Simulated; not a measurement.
# NaScPt2, r2SCAN: a self-consistent calculation at fixed positions

Program: an electronic-structure code (development build), plane waves with its own PAW datasets. The cell is a known structure type with other elements put in, then strained and with its atoms displaced. It was generated, and needn't be a real material.

## Input

Lengths are in Å, energies in eV and positions fractional. Keys for the starting density, mixing and convergence are left out.

```yaml
crystal:
  lattice:
    - [3.406215, -0.018372, 0.024724]
    - [-1.719018, 2.984836, -0.018179]
    - [0.05758, -1.996526, 6.53513]
  atoms:
    - { symbol: Na, position: [0.999331, 0.011055, 0.007605] }
    - { symbol: Sc, position: [0.500703, 0.005024, 0.507068] }
    - { symbol: Pt, position: [0.222525, 0.471461, 0.697534] }
    - { symbol: Pt, position: [0.766242, 0.549291, 0.304376] }
kpoints:
  mp_grid: { grid: [6, 6, 3], shift: [0.5, 0.0, 0.5] }
magnetization:
  spin_polarized: false
scf:
  occupations: { method: fermi_dirac }
  lower_state_search: "off"
hamiltonian:
  pseudopotentials: { kind: paw }
  xc: r2scan
basis:
  ecutwfc: 500
```

## Result

- Free energy: -28702.4268 eV per cell, -7175.6067 eV per atom (its zero depends on the PAW datasets)
- Energy extrapolated to zero smearing: -28702.4188 eV per cell
- Valence electrons: 56
- k-points at the start of the run: 54
- Spin: not polarised

Electrons near each atom are the smooth valence density's integral over a sphere (radii in Å: Na 1.40, Sc 1.40, Pt 1.40). The spheres may overlap, only waves up to 11 Å⁻¹ are summed, and the values aren't ionic charges.

| Atom | Electrons |
|---|---|
| Na 1 | 8.54 |
| Sc 2 | 11.01 |
| Pt 3 | 17.41 |
| Pt 4 | 17.35 |

Long-wave Fourier components of the smooth valence density, as its integral over the cell times exp(-iG·r), in electrons:

| h k l | d, Å | Re | Im |
|---|---|---|---|
| 0 0 1 | 6.531 | -12.0 | 0.09 |
| 0 0 2 | 3.265 | -4.75 | -1.04 |
| 0 1 -1 | 2.943 | 2.26 | -0.33 |
| 1 -1 0 | 2.930 | 2.59 | 0.55 |
| 1 0 0 | 2.914 | 3.26 | 0.15 |
| 1 -1 1 | 2.853 | -7.58 | -1.87 |
| 0 1 0 | 2.844 | -7.52 | 0.68 |
| 1 0 -1 | 2.810 | -7.61 | -0.26 |
| 0 1 -2 | 2.547 | 28.4 | -0.42 |
| 1 0 1 | 2.534 | 27.9 | -0.05 |
| 1 -1 -1 | 2.523 | 27.8 | 2.88 |
| 1 -1 2 | 2.383 | 9.93 | 0.99 |
| 0 1 1 | 2.365 | 10.1 | -0.97 |
| 1 0 -2 | 2.341 | 9.34 | 0.57 |

This state isn't known to be the ground state.
